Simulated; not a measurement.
# TlBiS2, PBE: a self-consistent calculation at fixed positions

Program: an electronic-structure code (development build), plane waves with its own PAW datasets. The cell is strained, with displaced atoms. It was generated, and needn't be a real material.

## Input

Lengths are in Å, energies in eV and positions fractional. Keys for the starting density, mixing and convergence are left out.

```yaml
crystal:
  lattice:
    - [2.073022, 3.433885, -0.044498]
    - [-1.964143, 3.371023, -0.074402]
    - [0.01683, -2.390251, 7.036291]
  atoms:
    - { symbol: Tl, position: [0.491855, 0.50067, 0.493068] }
    - { symbol: Bi, position: [0.017082, 0.012961, 0.009709] }
    - { symbol: S, position: [0.261557, 0.271236, 0.777671] }
    - { symbol: S, position: [0.724512, 0.752794, 0.197887] }
kpoints:
  mp_grid: { grid: [5, 5, 3], shift: [0.5, 0.0, 0.5] }
magnetization:
  spin_polarized: false
scf:
  occupations: { method: fermi_dirac }
  lower_state_search: "off"
hamiltonian:
  pseudopotentials: { kind: paw }
  xc: pbe
basis:
  ecutwfc: 420
```

## Result

- Free energy: -25645.9364 eV per cell, -6411.4841 eV per atom (its zero depends on the PAW datasets)
- Energy extrapolated to zero smearing: -25645.9351 eV per cell
- Valence electrons: 40
- k-points at the start of the run: 38
- Spin: not polarised

Electrons near each atom are the smooth valence density's integral over a sphere (radii in Å: Tl 1.40, Bi 1.40, S 1.32). The spheres may overlap, only waves up to 11 Å⁻¹ are summed, and the values aren't ionic charges.

| Atom | Electrons |
|---|---|
| Tl 1 | 11.21 |
| Bi 2 | 12.76 |
| S 3 | 5.29 |
| S 4 | 5.41 |

Long-wave Fourier components of the smooth valence density, as its integral over the cell times exp(-iG·r), in electrons:

| h k l | d, Å | Re | Im |
|---|---|---|---|
| 0 0 1 | 6.993 | 4.19 | -1.04 |
| 0 0 2 | 3.496 | 11.2 | -1.26 |
| 1 0 0 | 3.469 | 0.22 | -1.38 |
| 1 1 -1 | 3.375 | 0.45 | -1.09 |
| 0 1 0 | 3.361 | 0.61 | -0.64 |
| 1 0 -1 | 3.341 | 10.2 | -0.14 |
| 0 1 -1 | 3.284 | 10.2 | 0.36 |
| 1 1 0 | 3.201 | 9.83 | -1.03 |
| 1 0 1 | 2.917 | 18.9 | -0.03 |
| 1 1 -2 | 2.900 | 18.9 | -1.67 |
| 0 1 1 | 2.826 | 18.3 | -0.77 |
| 1 0 -2 | 2.703 | -0.78 | 0.51 |
| 0 1 -2 | 2.693 | -0.94 | 1.27 |
| 1 1 1 | 2.597 | -0.99 | -2.25 |

This state isn't known to be the ground state.
